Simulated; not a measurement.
# Na4Bi2, PBE: a self-consistent calculation at fixed positions

Program: an electronic-structure code (development build), plane waves with its own PAW datasets. The cell is a known structure type with other elements put in, at an estimated volume. It was generated, and needn't be a real material.

## Input

Lengths are in Å, energies in eV and positions fractional. Keys for the starting density, mixing and convergence are left out.

```yaml
crystal:
  lattice:
    - [0.0, 4.634497, 0.0]
    - [4.634497, 0.0, 0.0]
    - [2.317249, 2.317249, -8.177436]
  atoms:
    - { symbol: Na, position: [0.5, 0.0, 0.0] }
    - { symbol: Na, position: [0.0, 0.5, 0.0] }
    - { symbol: Na, position: [0.329, 0.329, 0.342] }
    - { symbol: Na, position: [0.671, 0.671, 0.658] }
    - { symbol: Bi, position: [0.138, 0.138, 0.724] }
    - { symbol: Bi, position: [0.862, 0.862, 0.276] }
kpoints:
  mp_grid: { grid: [4, 4, 3], shift: [0.0, 0.0, 0.0] }
magnetization:
  spin_polarized: false
scf:
  occupations: { method: fermi_dirac, width: 0.0305 }
  lower_state_search: "off"
hamiltonian:
  pseudopotentials: { kind: paw }
  xc: pbe
basis:
  ecutwfc: 420
```

## Result

- Free energy: -30739.8846 eV per cell, -5123.3141 eV per atom (its zero depends on the PAW datasets)
- Energy extrapolated to zero smearing: -30739.8782 eV per cell
- Valence electrons: 66
- k-points at the start of the run: 17
- Spin: not polarised

Electrons near each atom are the smooth valence density's integral over a sphere (radii in Å: Na 1.40, Bi 1.40). The spheres may overlap, only waves up to 11 Å⁻¹ are summed, and the values aren't ionic charges.

| Atom | Electrons |
|---|---|
| Na 1 | 8.32 |
| Na 2 | 8.32 |
| Na 3 | 8.27 |
| Na 4 | 8.27 |
| Bi 5 | 12.86 |
| Bi 6 | 12.86 |

Long-wave Fourier components of the smooth valence density, as its integral over the cell times exp(-iG·r), in electrons:

| h k l | d, Å | Re | Im |
|---|---|---|---|
| 0 0 1 | 8.177 | 3.17 | 0.00 |
| 0 1 0 | 4.459 | 7.14 | 0.00 |
| 0 1 1 | 4.459 | 7.14 | 0.00 |
| 1 0 0 | 4.459 | 7.14 | 0.00 |
| 1 0 1 | 4.459 | 7.14 | 0.00 |
| 0 0 2 | 4.089 | -10.9 | 0.00 |
| 0 1 -1 | 3.531 | -1.68 | 0.00 |
| 1 0 -1 | 3.531 | -1.68 | 0.00 |
| 0 1 2 | 3.531 | -1.69 | 0.00 |
| 1 0 2 | 3.531 | -1.69 | 0.00 |
| 1 -1 0 | 3.277 | 17.2 | 0.00 |
| 1 1 1 | 3.277 | 17.2 | 0.00 |
| 1 -1 1 | 3.042 | -23.3 | 0.00 |
| 1 -1 -1 | 3.042 | -23.3 | 0.00 |

This state isn't known to be the ground state.
